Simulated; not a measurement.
# I2Cl2F2, r2SCAN: a self-consistent calculation at fixed positions

Program: an electronic-structure code (development build), plane waves with its own PAW datasets. The cell is a known structure type with other elements put in, at an estimated volume. It was generated, and needn't be a real material.

## Input

Lengths are in Å, energies in eV and positions fractional. Keys for the starting density, mixing and convergence are left out.

```yaml
crystal:
  lattice:
    - [4.344794, 0.0, 0.0]
    - [0.0, 4.344794, 0.0]
    - [0.0, 0.0, 7.65916]
  atoms:
    - { symbol: I, position: [0.0, 0.5, 0.205] }
    - { symbol: I, position: [0.5, 0.0, 0.795] }
    - { symbol: Cl, position: [0.0, 0.5, 0.65] }
    - { symbol: Cl, position: [0.5, 0.0, 0.35] }
    - { symbol: F, position: [0.5, 0.5, 0.0] }
    - { symbol: F, position: [0.0, 0.0, 0.0] }
kpoints:
  mp_grid: { grid: [4, 4, 3], shift: [0.5, 0.5, 0.5] }
magnetization:
  spin_polarized: false
scf:
  occupations: { method: fermi_dirac, width: 0.0915 }
  lower_state_search: "off"
hamiltonian:
  pseudopotentials: { kind: paw }
  xc: r2scan
basis:
  ecutwfc: 500
```

## Result

- Free energy: -18836.5681 eV per cell, -3139.4280 eV per atom (its zero depends on the PAW datasets)
- Energy extrapolated to zero smearing: -18836.4355 eV per cell
- Valence electrons: 62
- k-points at the start of the run: 6
- Spin: not polarised

Electrons near each atom are the smooth valence density's integral over a sphere (radii in Å: I 1.40, Cl 1.28, F 0.96). The spheres may overlap, only waves up to 11 Å⁻¹ are summed, and the values aren't ionic charges.

| Atom | Electrons |
|---|---|
| I 1 | 14.62 |
| I 2 | 14.62 |
| Cl 3 | 5.98 |
| Cl 4 | 5.98 |
| F 5 | 6.56 |
| F 6 | 6.56 |

Long-wave Fourier components of the smooth valence density, as its integral over the cell times exp(-iG·r), in electrons:

| h k l | d, Å | Re | Im |
|---|---|---|---|
| 0 0 1 | 7.659 | 14.7 | 0.00 |
| 0 0 2 | 3.830 | -10.7 | 0.00 |
| 0 1 1 | 3.779 | 0.00 | 15.3 |
| 0 1 -1 | 3.779 | 0.00 | -15.3 |
| 1 0 1 | 3.779 | 0.00 | -15.3 |
| 1 0 -1 | 3.779 | 0.00 | 15.3 |
| 1 1 0 | 3.072 | -16.4 | 0.00 |
| 1 -1 0 | 3.072 | -16.4 | 0.00 |
| 0 1 2 | 2.873 | 0.00 | 16.3 |
| 0 1 -2 | 2.873 | 0.00 | -16.3 |
| 1 0 2 | 2.873 | 0.00 | -16.3 |
| 1 0 -2 | 2.873 | 0.00 | 16.3 |
| 1 1 1 | 2.851 | 9.03 | 0.00 |
| 1 1 -1 | 2.851 | 9.03 | 0.00 |

This state isn't known to be the ground state.
